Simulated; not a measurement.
# BeH4, r2SCAN: a self-consistent calculation at fixed positions

Program: an electronic-structure code (development build), plane waves with its own PAW datasets. The system is an isolated atom, molecule or cluster in a periodic box.

## Input

Lengths are in Å, energies in eV and positions fractional. Keys for the starting density, mixing and convergence are left out.

```yaml
crystal:
  lattice:
    - [9.821763, 0.0, 0.0]
    - [0.0, 9.668406, 0.0]
    - [0.0, 0.0, 9.548503]
  atoms:
    - { symbol: Be, position: [0.493314658, 0.482134665, 0.534385377] }
    - { symbol: H, position: [0.486053045, 0.604057412, 0.599085451] }
    - { symbol: H, position: [0.610239667, 0.426973089, 0.55744973] }
    - { symbol: H, position: [0.469786096, 0.4999331, 0.400914549] }
    - { symbol: H, position: [0.389760333, 0.395942588, 0.592093227] }
kpoints:
  mp_grid: { grid: [1, 1, 1], shift: [0.0, 0.0, 0.0] }
magnetization:
  spin_polarized: false
scf:
  occupations: { method: fermi_dirac, width: 0.0154 }
  lower_state_search: "off"
hamiltonian:
  pseudopotentials: { kind: paw }
  xc: r2scan
basis:
  ecutwfc: 500
```

## Result

- Free energy: -149.0084 eV per cell, -29.8017 eV per atom (its zero depends on the PAW datasets)
- Energy extrapolated to zero smearing: -149.0000 eV per cell
- Valence electrons: 6
- k-points at the start of the run: 1
- Spin: not polarised

Electrons near each atom are the smooth valence density's integral over a sphere (radii in Å: Be 1.31, H 0.66). The spheres may overlap, only waves up to 11 Å⁻¹ are summed, and the values aren't ionic charges.

| Atom | Electrons |
|---|---|
| Be 1 | 2.71 |
| H 2 | 0.61 |
| H 3 | 0.65 |
| H 4 | 0.63 |
| H 5 | 0.57 |

Long-wave Fourier components of the smooth valence density, as its integral over the cell times exp(-iG·r), in electrons:

| h k l | d, Å | Re | Im |
|---|---|---|---|
| 1 0 0 | 9.822 | -5.15 | -0.32 |
| 0 1 0 | 9.668 | -5.06 | -0.61 |
| 0 0 1 | 9.549 | -4.99 | 1.23 |
| 1 1 0 | 6.890 | 4.29 | 0.58 |
| 1 -1 0 | 6.890 | 4.43 | -0.13 |
| 1 0 1 | 6.846 | 4.23 | -0.76 |
| 1 0 -1 | 6.846 | 4.32 | 1.20 |
| 0 1 1 | 6.794 | 4.41 | -0.34 |
| 0 1 -1 | 6.794 | 4.02 | 1.44 |
| 1 1 1 | 5.587 | -3.60 | 0.16 |
| 1 1 -1 | 5.587 | -3.59 | -1.12 |
| 1 -1 1 | 5.587 | -3.49 | 0.94 |
| 1 -1 -1 | 5.587 | -3.84 | -0.58 |
| 2 0 0 | 4.911 | 3.21 | 0.54 |

This state isn't known to be the ground state.
